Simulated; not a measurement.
# Nd4, PBE: a self-consistent calculation at fixed positions

Program: an electronic-structure code (development build), plane waves with its own PAW datasets. The cell is a known structure type with other elements put in, then strained and with its atoms displaced. It was generated, and needn't be a real material.

## Input

Lengths are in Å, energies in eV and positions fractional. Keys for the starting density, mixing and convergence are left out.

```yaml
crystal:
  lattice:
    - [1.722987, 3.063504, 0.006764]
    - [-1.794728, 3.104923, -0.044443]
    - [0.164549, -0.069905, 11.78208]
  atoms:
    - { symbol: Nd, position: [0.006253, 0.988051, 0.002767] }
    - { symbol: Nd, position: [0.032447, 0.011481, 0.515122] }
    - { symbol: Nd, position: [0.333952, 0.325939, 0.262975] }
    - { symbol: Nd, position: [0.589316, 0.715826, 0.751491] }
kpoints:
  mp_grid: { grid: [6, 6, 2], shift: [0.0, 0.5, 0.5] }
magnetization:
  spin_polarized: false
scf:
  occupations: { method: fermi_dirac }
  lower_state_search: "off"
hamiltonian:
  pseudopotentials: { kind: paw }
  xc: pbe
basis:
  ecutwfc: 420
```

## Result

- Free energy: -29317.7094 eV per cell, -7329.4273 eV per atom (its zero depends on the PAW datasets)
- Energy extrapolated to zero smearing: -29316.7110 eV per cell
- Valence electrons: 56
- k-points at the start of the run: 36
- Spin: not polarised

Electrons near each atom are the smooth valence density's integral over a sphere (radii in Å: Nd 1.40). The spheres may overlap, only waves up to 11 Å⁻¹ are summed, and the values aren't ionic charges.

| Atom | Electrons |
|---|---|
| Nd 1 | 11.59 |
| Nd 2 | 11.63 |
| Nd 3 | 11.59 |
| Nd 4 | 11.63 |

Long-wave Fourier components of the smooth valence density, as its integral over the cell times exp(-iG·r), in electrons:

| h k l | d, Å | Re | Im |
|---|---|---|---|
| 0 0 1 | 11.778 | -0.90 | 1.07 |
| 0 0 2 | 5.889 | -0.05 | -0.48 |
| 0 0 3 | 3.926 | 2.21 | 1.75 |
| 0 1 0 | 3.085 | 8.90 | 0.63 |
| 1 1 0 | 3.083 | 7.30 | -2.26 |
| 1 0 0 | 3.024 | 4.11 | -3.77 |
| 0 1 -1 | 3.007 | 12.3 | -0.62 |
| 1 1 -1 | 2.991 | -11.2 | -0.26 |
| 1 1 1 | 2.974 | 12.1 | 3.21 |
| 0 1 1 | 2.962 | -11.6 | 3.52 |
| 0 0 4 | 2.945 | 24.5 | -5.06 |
| 1 0 1 | 2.943 | -8.34 | -0.20 |
| 1 0 -1 | 2.916 | 8.95 | 3.17 |
| 0 1 -2 | 2.768 | 14.7 | 1.21 |

This state isn't known to be the ground state.
